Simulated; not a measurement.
# FeCo2S4, r2SCAN: a self-consistent calculation at fixed positions

Program: an electronic-structure code (development build), plane waves with its own PAW datasets. The cell is a known structure type with other elements put in, at an estimated volume. It was generated, and needn't be a real material.

## Input

Lengths are in Å, energies in eV and positions fractional. Keys for the starting density, mixing and convergence are left out.

```yaml
crystal:
  lattice:
    - [0.0, 3.36909157, 0.0]
    - [5.83537978, 0.0, 0.0]
    - [-2.9074657, 1.68454578, -5.85595519]
  atoms:
    - { symbol: Fe, position: [0.0, 0.0, 0.0] }
    - { symbol: Co, position: [0.25, 0.75, 0.5] }
    - { symbol: Co, position: [0.75, 0.25, 0.5] }
    - { symbol: S, position: [0.375, 0.95833, 0.25] }
    - { symbol: S, position: [0.625, 0.04167, 0.75] }
    - { symbol: S, position: [0.875, 0.45833, 0.25] }
    - { symbol: S, position: [0.125, 0.54167, 0.75] }
kpoints:
  mp_grid: { grid: [6, 4, 3], shift: [0.5, 0.5, 0.5] }
magnetization:
  spin_polarized: false
scf:
  occupations: { method: fermi_dirac }
  lower_state_search: "off"
hamiltonian:
  pseudopotentials: { kind: paw }
  xc: r2scan
basis:
  ecutwfc: 500
```

## Result

- Free energy: -18373.0365 eV per cell, -2624.7195 eV per atom (its zero depends on the PAW datasets)
- Energy extrapolated to zero smearing: -18372.9580 eV per cell
- Valence electrons: 74
- k-points at the start of the run: 36
- Spin: not polarised

Electrons near each atom are the smooth valence density's integral over a sphere (radii in Å: Fe 1.40, Co 1.39, S 1.32). The spheres may overlap, only waves up to 11 Å⁻¹ are summed, and the values aren't ionic charges.

| Atom | Electrons |
|---|---|
| Fe 1 | 15.59 |
| Co 2 | 16.54 |
| Co 3 | 16.54 |
| S 4 | 5.38 |
| S 5 | 5.38 |
| S 6 | 5.26 |
| S 7 | 5.26 |

Long-wave Fourier components of the smooth valence density, as the integral over the cell of the density times exp(-iG·r), in electrons:

| h k l | d, Å | Re | Im |
|---|---|---|---|
| 0 0 1 | 5.856 | -16.5 | 0.00 |
| 0 1 0 | 5.227 | 14.0 | 0.00 |
| 0 1 -1 | 5.219 | 14.1 | 0.00 |
| 0 1 1 | 3.247 | 11.9 | 0.00 |
| 0 1 -2 | 3.242 | 11.8 | 0.00 |
| 1 0 0 | 3.238 | 11.8 | 0.00 |
| 1 0 1 | 3.238 | 11.8 | 0.00 |
| 0 0 2 | 2.928 | 26.2 | 0.00 |
| 1 1 0 | 2.918 | 31.0 | 0.00 |
| 1 -1 1 | 2.918 | 31.0 | 0.00 |
| 0 2 -1 | 2.918 | 31.0 | 0.00 |
| 0 2 0 | 2.613 | -6.02 | 0.00 |
| 1 1 1 | 2.612 | -19.5 | 0.00 |
| 1 -1 0 | 2.612 | -19.5 | 0.00 |

This state isn't known to be the ground state. Spin polarisation was switched off, and a magnetic state may lie much lower.
